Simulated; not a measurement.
# Sn2Zr5, PBEsol: a self-consistent calculation at fixed positions

Program: an electronic-structure code (development build), plane waves with its own PAW datasets. The cell is a crystal's, with a point defect. It was generated, and needn't be a real material.

## Input

Lengths are in Å, energies in eV and positions fractional. Keys for the starting density, mixing and convergence are left out.

```yaml
crystal:
  lattice:
    - [5.744966, -0.006743, 0.011729]
    - [-0.006743, 5.743383, 0.003854]
    - [0.011729, 0.003854, 5.763138]
  atoms:
    - { symbol: Sn, position: [0.022188, 0.978183, 0.059446] }
    - { symbol: Sn, position: [0.536041, 0.523311, 0.514218] }
    - { symbol: Zr, position: [0.595965, 0.707582, 0.026748] }
    - { symbol: Zr, position: [0.768063, 0.975127, 0.510709] }
    - { symbol: Zr, position: [0.493796, 0.255686, 0.017856] }
    - { symbol: Zr, position: [0.998213, 0.522695, 0.763946] }
    - { symbol: Zr, position: [0.985151, 0.49115, 0.252683] }
kpoints:
  mp_grid: { grid: [3, 3, 3], shift: [0.0, 0.5, 0.5] }
magnetization:
  spin_polarized: false
scf:
  occupations: { method: methfessel_paxton, width: 0.0436 }
  lower_state_search: "off"
hamiltonian:
  pseudopotentials: { kind: paw }
  xc: pbesol
basis:
  ecutwfc: 420
```

## Result

- Free energy: -32542.1709 eV per cell, -4648.8816 eV per atom (its zero depends on the PAW datasets)
- Energy extrapolated to zero smearing: -32542.1703 eV per cell
- Valence electrons: 88
- k-points at the start of the run: 14
- Spin: not polarised

Electrons near each atom are the smooth valence density's integral over a sphere (radii in Å: Sn 1.40, Zr 1.40). The spheres may overlap, only waves up to 11 Å⁻¹ are summed, and the values aren't ionic charges.

| Atom | Electrons |
|---|---|
| Sn 1 | 12.35 |
| Sn 2 | 12.37 |
| Zr 3 | 10.22 |
| Zr 4 | 9.86 |
| Zr 5 | 9.98 |
| Zr 6 | 10.05 |
| Zr 7 | 10.12 |

Long-wave Fourier components of the smooth valence density, as its integral over the cell times exp(-iG·r), in electrons:

| h k l | d, Å | Re | Im |
|---|---|---|---|
| 0 0 1 | 5.763 | 9.44 | -5.40 |
| 1 0 0 | 5.745 | 2.98 | 16.8 |
| 0 1 0 | 5.743 | -12.6 | 5.46 |
| 1 0 1 | 4.077 | 4.80 | -9.72 |
| 0 1 1 | 4.071 | 7.80 | -5.20 |
| 1 -1 0 | 4.066 | 13.0 | -0.44 |
| 0 1 -1 | 4.065 | 9.56 | 1.95 |
| 1 0 -1 | 4.060 | 4.51 | -4.62 |
| 1 1 0 | 4.057 | 0.96 | 4.26 |
| 1 -1 1 | 3.326 | 1.92 | -13.2 |
| 1 1 1 | 3.323 | -4.57 | -4.95 |
| 1 -1 -1 | 3.320 | 2.86 | -7.16 |
| 1 1 -1 | 3.311 | -0.02 | -0.61 |
| 0 0 2 | 2.881 | 18.9 | -9.43 |

This state isn't known to be the ground state.
